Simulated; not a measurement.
# Se2Ge2Zr2, a composed functional: a self-consistent calculation at fixed positions

Program: an electronic-structure code (development build), plane waves with its own PAW datasets. The cell is a known structure type with other elements put in, at an estimated volume. It was generated, and needn't be a real material.

## Input

Lengths are in Å, energies in eV and positions fractional. Keys for the starting density, mixing and convergence are left out.

```yaml
crystal:
  lattice:
    - [3.682406, 0.0, 0.0]
    - [0.0, 3.682406, 0.0]
    - [0.0, 0.0, 8.183126]
  atoms:
    - { symbol: Se, position: [0.0, 0.5, 0.618] }
    - { symbol: Se, position: [0.5, 0.0, 0.382] }
    - { symbol: Ge, position: [0.0, 0.0, 0.0] }
    - { symbol: Ge, position: [0.5, 0.5, 0.0] }
    - { symbol: Zr, position: [0.0, 0.5, 0.267] }
    - { symbol: Zr, position: [0.5, 0.0, 0.733] }
kpoints:
  mp_grid: { grid: [5, 5, 3], shift: [0.5, 0.5, 0.5] }
magnetization:
  spin_polarized: false
scf:
  occupations: { method: gaussian, width: 0.0122 }
  lower_state_search: "off"
hamiltonian:
  pseudopotentials: { kind: paw }
  xc: { exchange: { rpbe: 0.36, slater: 0.64 }, correlation: vwn5 }
basis:
  ecutwfc: 420
```

## Result

- Free energy: -27655.3654 eV per cell, -4609.2276 eV per atom (its zero depends on the PAW datasets)
- Energy extrapolated to zero smearing: -27655.3654 eV per cell
- Valence electrons: 84
- k-points at the start of the run: 12
- Spin: not polarised

Electrons near each atom are the smooth valence density's integral over a sphere (radii in Å: Se 1.40, Ge 1.40, Zr 1.40). The spheres may overlap, only waves up to 11 Å⁻¹ are summed, and the values aren't ionic charges.

| Atom | Electrons |
|---|---|
| Se 1 | 15.25 |
| Se 2 | 15.25 |
| Ge 3 | 13.26 |
| Ge 4 | 13.26 |
| Zr 5 | 10.04 |
| Zr 6 | 10.04 |

Long-wave Fourier components of the smooth valence density, as its integral over the cell times exp(-iG·r), in electrons:

| h k l | d, Å | Re | Im |
|---|---|---|---|
| 0 0 1 | 8.183 | 1.87 | 0.00 |
| 0 0 2 | 4.092 | 9.24 | 0.00 |
| 0 1 1 | 3.358 | 0.00 | -2.49 |
| 0 1 -1 | 3.358 | 0.00 | 2.49 |
| 1 0 1 | 3.358 | 0.00 | 2.49 |
| 1 0 -1 | 3.358 | 0.00 | -2.49 |
| 0 1 2 | 2.737 | 0.00 | 18.3 |
| 0 1 -2 | 2.737 | 0.00 | -18.3 |
| 1 0 2 | 2.737 | 0.00 | -18.3 |
| 1 0 -2 | 2.737 | 0.00 | 18.3 |
| 0 0 3 | 2.728 | 33.8 | 0.00 |
| 1 1 0 | 2.604 | -11.8 | 0.00 |
| 1 -1 0 | 2.604 | -11.8 | 0.00 |
| 1 1 1 | 2.481 | 32.2 | 0.00 |

This state isn't known to be the ground state.
